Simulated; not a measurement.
# NbP, PBE: a self-consistent calculation at fixed positions

Program: an electronic-structure code (development build), plane waves with its own PAW datasets. The cell is a known structure type with other elements put in, at an estimated volume. It was generated, and needn't be a real material.

## Input

Lengths are in Å, energies in eV and positions fractional. Keys for the starting density, mixing and convergence are left out.

```yaml
crystal:
  lattice:
    - [0.0, 2.513029, 2.513029]
    - [2.513029, 0.0, 2.513029]
    - [2.513029, 2.513029, 0.0]
  atoms:
    - { symbol: Nb, position: [0.0, 0.0, 0.0] }
    - { symbol: P, position: [0.5, 0.5, 0.5] }
kpoints:
  mp_grid: { grid: [6, 6, 6], shift: [0.0, 0.0, 0.0] }
magnetization:
  spin_polarized: false
scf:
  occupations: { method: fermi_dirac, width: 0.0454 }
  lower_state_search: "off"
hamiltonian:
  pseudopotentials: { kind: paw }
  xc: pbe
basis:
  ecutwfc: 420
```

## Result

- Free energy: -5309.1811 eV per cell, -2654.5905 eV per atom (its zero depends on the PAW datasets)
- Energy extrapolated to zero smearing: -5309.1722 eV per cell
- Valence electrons: 18
- k-points at the start of the run: 16
- Spin: not polarised

Electrons near each atom are the smooth valence density's integral over a sphere (radii in Å: Nb 1.40, P 1.39). The spheres may overlap, only waves up to 11 Å⁻¹ are summed, and the values aren't ionic charges.

| Atom | Electrons |
|---|---|
| Nb 1 | 11.53 |
| P 2 | 5.12 |

Long-wave Fourier components of the smooth valence density, as its integral over the cell times exp(-iG·r), in electrons:

| h k l | d, Å | Re | Im |
|---|---|---|---|
| 0 0 1 | 2.902 | 4.84 | 0.00 |
| 0 1 0 | 2.902 | 4.84 | 0.00 |
| 1 0 0 | 2.902 | 4.84 | 0.00 |
| 1 1 1 | 2.902 | 4.84 | 0.00 |
| 0 1 1 | 2.513 | 6.50 | 0.00 |
| 1 0 1 | 2.513 | 6.50 | 0.00 |
| 1 1 0 | 2.513 | 6.50 | 0.00 |
| 1 2 1 | 1.777 | 2.91 | 0.00 |
| 2 1 1 | 1.777 | 2.91 | 0.00 |
| 0 1 -1 | 1.777 | 2.91 | 0.00 |
| 1 0 -1 | 1.777 | 2.91 | 0.00 |
| 1 1 2 | 1.777 | 2.91 | 0.00 |
| 1 -1 0 | 1.777 | 2.91 | 0.00 |
| 0 1 2 | 1.515 | 2.08 | 0.00 |

This state isn't known to be the ground state.
